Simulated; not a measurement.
# Br6HfCs2, a composed functional: a self-consistent calculation at fixed positions

Program: an electronic-structure code (development build), plane waves with its own PAW datasets. The cell is a known structure type with other elements put in, at an estimated volume. It was generated, and needn't be a real material.

## Input

Lengths are in Å, energies in eV and positions fractional. Keys for the starting density, mixing and convergence are left out.

```yaml
crystal:
  lattice:
    - [0.0, 5.462843, 5.462843]
    - [5.462843, 0.0, 5.462843]
    - [5.462843, 5.462843, 0.0]
  atoms:
    - { symbol: Br, position: [0.7563, 0.2437, 0.2437] }
    - { symbol: Br, position: [0.2437, 0.7563, 0.2437] }
    - { symbol: Br, position: [0.2437, 0.7563, 0.7563] }
    - { symbol: Br, position: [0.7563, 0.2437, 0.7563] }
    - { symbol: Br, position: [0.2437, 0.2437, 0.7563] }
    - { symbol: Br, position: [0.7563, 0.7563, 0.2437] }
    - { symbol: Hf, position: [0.0, 0.0, 0.0] }
    - { symbol: Cs, position: [0.25, 0.25, 0.25] }
    - { symbol: Cs, position: [0.75, 0.75, 0.75] }
kpoints:
  mp_grid: { grid: [3, 3, 3], shift: [0.0, 0.0, 0.0] }
magnetization:
  spin_polarized: false
scf:
  occupations: { method: fermi_dirac }
  lower_state_search: "off"
hamiltonian:
  pseudopotentials: { kind: paw }
  xc:
    exchange: { pbe: { weight: 1.0, kappa: 0.88, mu: 0.2236 } }
    correlation: pbe
basis:
  ecutwfc: 420
```

## Result

- Free energy: -43815.7636 eV per cell, -4868.4182 eV per atom (its zero depends on the PAW datasets)
- Energy extrapolated to zero smearing: -43815.7636 eV per cell
- Valence electrons: 86
- k-points at the start of the run: 4
- Spin: not polarised

Electrons near each atom are the smooth valence density's integral over a sphere (radii in Å: Br 1.40, Hf 1.40, Cs 1.40). The spheres may overlap, only waves up to 11 Å⁻¹ are summed, and the values aren't ionic charges.

| Atom | Electrons |
|---|---|
| Br 1 | 6.11 |
| Br 2 | 6.11 |
| Br 3 | 6.11 |
| Br 4 | 6.11 |
| Br 5 | 6.11 |
| Br 6 | 6.11 |
| Hf 7 | 23.75 |
| Cs 8 | 6.68 |
| Cs 9 | 6.68 |

Long-wave Fourier components of the smooth valence density, as its integral over the cell times exp(-iG·r), in electrons:

| h k l | d, Å | Re | Im |
|---|---|---|---|
| 0 0 1 | 6.308 | 24.5 | 0.00 |
| 0 1 0 | 6.308 | 24.5 | 0.00 |
| 1 0 0 | 6.308 | 24.5 | 0.00 |
| 1 1 1 | 6.308 | 24.5 | 0.00 |
| 0 1 1 | 5.463 | 20.9 | 0.00 |
| 1 0 1 | 5.463 | 20.9 | 0.00 |
| 1 1 0 | 5.463 | 20.9 | 0.00 |
| 0 1 -1 | 3.863 | 20.4 | 0.00 |
| 1 0 -1 | 3.863 | 20.4 | 0.00 |
| 1 1 2 | 3.863 | 20.4 | 0.00 |
| 1 2 1 | 3.863 | 20.4 | 0.00 |
| 1 -1 0 | 3.863 | 20.4 | 0.00 |
| 2 1 1 | 3.863 | 20.4 | 0.00 |
| 0 1 2 | 3.294 | 17.9 | 0.00 |

This state isn't known to be the ground state.
